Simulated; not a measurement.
# K2PtS2, PBE: a self-consistent calculation at fixed positions

Program: an electronic-structure code (development build), plane waves with its own PAW datasets. The cell is strained, with displaced atoms. It was generated, and needn't be a real material.

## Input

Lengths are in Å, energies in eV and positions fractional. Keys for the starting density, mixing and convergence are left out.

```yaml
crystal:
  lattice:
    - [-0.141208, 0.032854, 3.565494]
    - [4.597642, -3.374565, 1.566072]
    - [4.887905, 3.571832, -1.934628]
  atoms:
    - { symbol: K, position: [0.454731, 0.689218, 0.6866] }
    - { symbol: K, position: [0.571362, 0.288526, 0.314018] }
    - { symbol: Pt, position: [0.977505, 0.011558, 0.965524] }
    - { symbol: S, position: [0.699733, 0.775458, 0.237226] }
    - { symbol: S, position: [0.32249, 0.211209, 0.814611] }
kpoints:
  mp_grid: { grid: [6, 3, 3], shift: [0.0, 0.5, 0.0] }
magnetization:
  spin_polarized: false
scf:
  occupations: { method: fermi_dirac }
  lower_state_search: "off"
hamiltonian:
  pseudopotentials: { kind: paw }
  xc: pbe
basis:
  ecutwfc: 420
```

## Result

- Free energy: -17406.4537 eV per cell, -3481.2907 eV per atom (its zero depends on the PAW datasets)
- Energy extrapolated to zero smearing: -17406.4528 eV per cell
- Valence electrons: 48
- k-points at the start of the run: 28
- Spin: not polarised

Electrons near each atom are the smooth valence density's integral over a sphere (radii in Å: K 1.40, Pt 1.40, S 1.32). The spheres may overlap, only waves up to 11 Å⁻¹ are summed, and the values aren't ionic charges.

| Atom | Electrons |
|---|---|
| K 1 | 7.88 |
| K 2 | 7.87 |
| Pt 3 | 17.34 |
| S 4 | 5.34 |
| S 5 | 5.83 |

Long-wave Fourier components of the smooth valence density, as the integral over the cell of the density times exp(-iG·r), in electrons:

| h k l | d, Å | Re | Im |
|---|---|---|---|
| 0 0 1 | 5.732 | 11.7 | 2.94 |
| 0 1 0 | 5.500 | 12.7 | -1.31 |
| 0 1 1 | 4.728 | 12.8 | 0.34 |
| 0 1 -1 | 3.487 | 17.1 | -3.92 |
| 1 0 -1 | 3.419 | 5.99 | -1.59 |
| 1 1 0 | 3.246 | 12.4 | 0.94 |
| 1 0 0 | 3.196 | -0.68 | 2.62 |
| 1 1 -1 | 3.142 | 0.89 | -1.61 |
| 0 1 2 | 2.920 | 19.8 | 3.87 |
| 0 0 2 | 2.866 | -1.48 | 5.75 |
| 0 2 1 | 2.827 | 18.8 | 1.70 |
| 0 2 0 | 2.750 | -1.75 | -2.84 |
| 1 0 -2 | 2.732 | 17.5 | -3.60 |
| 1 -1 -1 | 2.713 | 17.0 | -1.43 |

This state isn't known to be the ground state.
